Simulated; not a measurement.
# N2H4, PBE: a self-consistent calculation at fixed positions

Program: an electronic-structure code (development build), plane waves with its own PAW datasets. The system is an isolated atom, molecule or cluster in a periodic box.

## Input

Lengths are in Å, energies in eV and positions fractional. Keys for the starting density, mixing and convergence are left out.

```yaml
crystal:
  lattice:
    - [13.021943, 0.0, 0.0]
    - [0.0, 12.419243, 0.0]
    - [0.0, 0.0, 12.213647]
  atoms:
    - { symbol: "N", position: [0.492679196, 0.421758853, 0.501484007] }
    - { symbol: "N", position: [0.520667426, 0.510642702, 0.571141566] }
    - { symbol: H, position: [0.513418833, 0.43726587, 0.428858434] }
    - { symbol: H, position: [0.402238413, 0.428840109, 0.509730288] }
    - { symbol: H, position: [0.482269474, 0.578241147, 0.5393829] }
    - { symbol: H, position: [0.597761587, 0.519411106, 0.553673806] }
kpoints:
  mp_grid: { grid: [1, 1, 1], shift: [0.0, 0.0, 0.0] }
magnetization:
  spin_polarized: false
scf:
  occupations: { method: gaussian, width: 0.1384 }
  lower_state_search: "off"
hamiltonian:
  pseudopotentials: { kind: paw }
  xc: pbe
basis:
  ecutwfc: 420
```

## Result

- Free energy: -830.7123 eV per cell, -138.4520 eV per atom (its zero depends on the PAW datasets)
- Energy extrapolated to zero smearing: -830.7123 eV per cell
- Valence electrons: 14
- k-points at the start of the run: 1
- Spin: not polarised

Electrons near each atom are the smooth valence density's integral over a sphere (radii in Å: N 1.02, H 0.66). The spheres may overlap, only waves up to 11 Å⁻¹ are summed, and the values aren't ionic charges.

| Atom | Electrons |
|---|---|
| N 1 | 5.39 |
| N 2 | 5.42 |
| H 3 | 1.12 |
| H 4 | 0.72 |
| H 5 | 0.92 |
| H 6 | 0.95 |

Long-wave Fourier components of the smooth valence density, as its integral over the cell times exp(-iG·r), in electrons:

| h k l | d, Å | Re | Im |
|---|---|---|---|
| 1 0 0 | 13.022 | -13.3 | 0.41 |
| 0 1 0 | 12.419 | -12.7 | -2.32 |
| 0 0 1 | 12.214 | -12.9 | 2.52 |
| 1 1 0 | 8.987 | 11.8 | 1.76 |
| 1 -1 0 | 8.987 | 12.4 | -2.69 |
| 1 0 1 | 8.908 | 11.9 | -2.70 |
| 1 0 -1 | 8.908 | 12.7 | 2.08 |
| 0 1 1 | 8.708 | 11.3 | -0.15 |
| 0 1 -1 | 8.708 | 12.0 | 4.71 |
| 1 1 1 | 7.239 | -10.1 | 0.44 |
| 1 1 -1 | 7.239 | -11.5 | -4.08 |
| 1 -1 1 | 7.239 | -11.4 | 4.90 |
| 1 -1 -1 | 7.239 | -11.5 | 0.20 |
| 2 0 0 | 6.511 | 11.6 | -0.76 |

This state isn't known to be the ground state.
